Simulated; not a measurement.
# Ho2Ag2Sn2, PBE: a self-consistent calculation at fixed positions

Program: an electronic-structure code (development build), plane waves with its own PAW datasets. The cell matches entry 7209338 of the Crystallography Open Database, at 1.008 times its volume per atom.

## Input

Lengths are in Å, energies in eV and positions fractional. Keys for the starting density, mixing and convergence are left out.

```yaml
crystal:
  lattice:
    - [2.342113, 4.056658, 0.0]
    - [-2.342113, 4.056658, 0.0]
    - [0.0, 0.0, 7.336148]
  atoms:
    - { symbol: Ho, position: [0.0, 0.0, 0.0] }
    - { symbol: Ho, position: [0.0, 0.0, 0.5] }
    - { symbol: Ag, position: [0.3333, 0.3334, 0.6907] }
    - { symbol: Ag, position: [0.6666, 0.6667, 0.1907] }
    - { symbol: Sn, position: [0.3333, 0.3334, 0.2802] }
    - { symbol: Sn, position: [0.6666, 0.6667, 0.7802] }
kpoints:
  mp_grid: { grid: [5, 5, 3], shift: [0.0, 0.0, 0.5] }
magnetization:
  spin_polarized: false
scf:
  occupations: { method: fermi_dirac }
  lower_state_search: "off"
hamiltonian:
  pseudopotentials: { kind: paw }
  xc: pbe
basis:
  ecutwfc: 420
```

## Result

- Free energy: -49866.6957 eV per cell, -8311.1159 eV per atom (its zero depends on the PAW datasets)
- Energy extrapolated to zero smearing: -49865.9812 eV per cell
- Valence electrons: 108
- k-points at the start of the run: 24
- Spin: not polarised

Electrons near each atom are the smooth valence density's integral over a sphere (radii in Å: Ho 1.40, Ag 1.40, Sn 1.40). The spheres may overlap, only waves up to 11 Å⁻¹ are summed, and the values aren't ionic charges.

| Atom | Electrons |
|---|---|
| Ho 1 | 18.95 |
| Ho 2 | 18.95 |
| Ag 3 | 18.20 |
| Ag 4 | 18.20 |
| Sn 5 | 12.41 |
| Sn 6 | 12.41 |

Long-wave Fourier components of the smooth valence density, as its integral over the cell times exp(-iG·r), in electrons:

| h k l | d, Å | Re | Im |
|---|---|---|---|
| 0 1 0 | 4.057 | 6.90 | 0.01 |
| 1 0 0 | 4.057 | 6.90 | -0.01 |
| 1 1 0 | 4.057 | 6.92 | 0.00 |
| 0 0 2 | 3.668 | -8.14 | -12.3 |
| 0 1 1 | 3.550 | 6.81 | 11.9 |
| 0 1 -1 | 3.550 | -6.81 | 11.9 |
| 1 0 1 | 3.550 | 6.81 | 11.9 |
| 1 0 -1 | 3.550 | -6.81 | 11.9 |
| 1 1 1 | 3.550 | -6.81 | -11.9 |
| 1 1 -1 | 3.550 | 6.81 | -11.9 |
| 0 1 2 | 2.721 | 40.8 | 5.12 |
| 0 1 -2 | 2.721 | 40.8 | -5.14 |
| 1 0 2 | 2.721 | 40.8 | 5.14 |
| 1 0 -2 | 2.721 | 40.8 | -5.12 |

This state isn't known to be the ground state.
